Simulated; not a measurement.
# F3KMn, r2SCAN: a self-consistent calculation at fixed positions

Program: an electronic-structure code (development build), plane waves with its own PAW datasets. The cell is strained, with displaced atoms. It was generated, and needn't be a real material.

## Input

Lengths are in Å, energies in eV and positions fractional. Keys for the starting density, mixing and convergence are left out.

```yaml
crystal:
  lattice:
    - [4.174139, 0.003415, 0.001691]
    - [0.003415, 4.180545, 0.018261]
    - [0.001691, 0.018261, 4.219944]
  atoms:
    - { symbol: F, position: [0.493248, 0.026026, 0.992487] }
    - { symbol: F, position: [0.988992, 0.513348, 0.020581] }
    - { symbol: F, position: [0.996987, 0.99789, 0.522949] }
    - { symbol: K, position: [0.493316, 0.500087, 0.509252] }
    - { symbol: Mn, position: [0.991442, 0.000169, 0.017959] }
kpoints:
  mp_grid: { grid: [4, 4, 4], shift: [0.0, 0.5, 0.0] }
magnetization:
  spin_polarized: true
scf:
  occupations: { method: fermi_dirac }
hamiltonian:
  pseudopotentials: { kind: paw }
  xc: r2scan
basis:
  ecutwfc: 500
```

## Result

- Free energy: -7881.9619 eV per cell, -1576.3924 eV per atom (its zero depends on the PAW datasets)
- Energy extrapolated to zero smearing: -7881.9619 eV per cell
- Valence electrons: 45
- k-points at the start of the run: 32
- Spin: collinear
- Total spin moment of the cell: about 5.0 μB

Electrons near each atom are the smooth valence density's integral over a sphere (radii in Å: F 0.96, K 1.40, Mn 1.40). The spheres may overlap, only waves up to 11 Å⁻¹ are summed, and the values aren't ionic charges. The spin moments are the program's own, from other spheres that don't overlap.

| Atom | Electrons | Spin moment, μB |
|---|---|---|
| F 1 | 6.75 | 0.07 |
| F 2 | 6.75 | 0.07 |
| F 3 | 6.75 | 0.07 |
| K 4 | 7.80 | 0.00 |
| Mn 5 | 14.21 | 4.17 |

Long-wave Fourier components of the smooth valence density, as its integral over the cell times exp(-iG·r), in electrons:

| h k l | d, Å | Re | Im |
|---|---|---|---|
| 0 0 1 | 4.220 | 11.8 | -0.58 |
| 0 1 0 | 4.180 | 11.8 | -0.43 |
| 1 0 0 | 4.174 | 11.9 | 0.66 |
| 0 1 1 | 2.983 | 9.84 | -0.21 |
| 1 0 1 | 2.969 | 9.78 | -0.83 |
| 1 0 -1 | 2.966 | 9.53 | 2.43 |
| 0 1 -1 | 2.957 | 9.60 | -0.84 |
| 1 1 0 | 2.956 | 9.73 | 1.68 |
| 1 -1 0 | 2.951 | 9.87 | -1.17 |
| 1 1 1 | 2.429 | -9.36 | 1.11 |
| 1 -1 -1 | 2.425 | -9.22 | -1.72 |
| 1 1 -1 | 2.414 | -9.31 | 0.51 |
| 1 -1 1 | 2.412 | -9.18 | -1.12 |
| 0 0 2 | 2.110 | 23.5 | -4.09 |

This state isn't known to be the ground state.
